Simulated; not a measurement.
# Zn6P3La2, a composed functional: a self-consistent calculation at fixed positions

Program: an electronic-structure code (development build), plane waves with its own PAW datasets. The cell is a known structure type with other elements put in, at an estimated volume. It was generated, and needn't be a real material.

## Input

Lengths are in Å, energies in eV and positions fractional. Keys for the starting density, mixing and convergence are left out.

```yaml
crystal:
  lattice:
    - [7.611672, 0.0, 0.0]
    - [-3.805836, 6.591904, 0.0]
    - [0.0, 0.0, 4.097316]
  atoms:
    - { symbol: Zn, position: [0.188, 0.0, 0.0] }
    - { symbol: Zn, position: [0.812, 0.812, 0.0] }
    - { symbol: Zn, position: [0.0, 0.188, 0.0] }
    - { symbol: P, position: [0.3775, 0.0, 0.5] }
    - { symbol: P, position: [0.6225, 0.6225, 0.5] }
    - { symbol: P, position: [0.0, 0.3775, 0.5] }
    - { symbol: La, position: [0.3333, 0.6667, 0.0] }
    - { symbol: La, position: [0.6667, 0.3333, 0.0] }
    - { symbol: Zn, position: [0.7089, 0.0, 0.5] }
    - { symbol: Zn, position: [0.2911, 0.2911, 0.5] }
    - { symbol: Zn, position: [0.0, 0.7089, 0.5] }
kpoints:
  mp_grid: { grid: [3, 3, 5], shift: [0.0, 0.0, 0.0] }
magnetization:
  spin_polarized: false
scf:
  occupations: { method: fermi_dirac }
  lower_state_search: "off"
hamiltonian:
  pseudopotentials: { kind: paw }
  xc: { exchange: { b88: 0.63, slater: 0.37 }, correlation: lyp }
basis:
  ecutwfc: 420
```

## Result

- Free energy: -34288.8312 eV per cell, -3117.1665 eV per atom (its zero depends on the PAW datasets)
- Energy extrapolated to zero smearing: -34288.7445 eV per cell
- Valence electrons: 109
- k-points at the start of the run: 12
- Spin: not polarised

Electrons near each atom are the smooth valence density's integral over a sphere (radii in Å: Zn 1.40, P 1.39, La 1.40). The spheres may overlap, only waves up to 11 Å⁻¹ are summed, and the values aren't ionic charges.

| Atom | Electrons |
|---|---|
| Zn 1 | 11.46 |
| Zn 2 | 11.46 |
| Zn 3 | 11.46 |
| P 4 | 4.63 |
| P 5 | 4.63 |
| P 6 | 4.63 |
| La 7 | 8.21 |
| La 8 | 8.21 |
| Zn 9 | 11.28 |
| Zn 10 | 11.28 |
| Zn 11 | 11.28 |

Long-wave Fourier components of the smooth valence density, as its integral over the cell times exp(-iG·r), in electrons:

| h k l | d, Å | Re | Im |
|---|---|---|---|
| 0 1 0 | 6.592 | 14.3 | 0.00 |
| 1 0 0 | 6.592 | 14.3 | 0.00 |
| 1 -1 0 | 6.592 | 14.3 | 0.00 |
| 0 0 1 | 4.097 | 3.45 | 0.00 |
| 1 1 0 | 3.806 | -5.09 | 5.74 |
| 1 -2 0 | 3.806 | -5.09 | 5.74 |
| 2 -1 0 | 3.806 | -5.09 | -5.74 |
| 0 1 1 | 3.480 | 7.67 | 0.00 |
| 0 1 -1 | 3.480 | 7.67 | 0.00 |
| 1 0 1 | 3.480 | 7.67 | 0.00 |
| 1 0 -1 | 3.480 | 7.67 | 0.00 |
| 1 -1 1 | 3.480 | 7.67 | 0.00 |
| 1 -1 -1 | 3.480 | 7.67 | 0.00 |
| 0 2 0 | 3.296 | -12.5 | 0.00 |

This state isn't known to be the ground state.
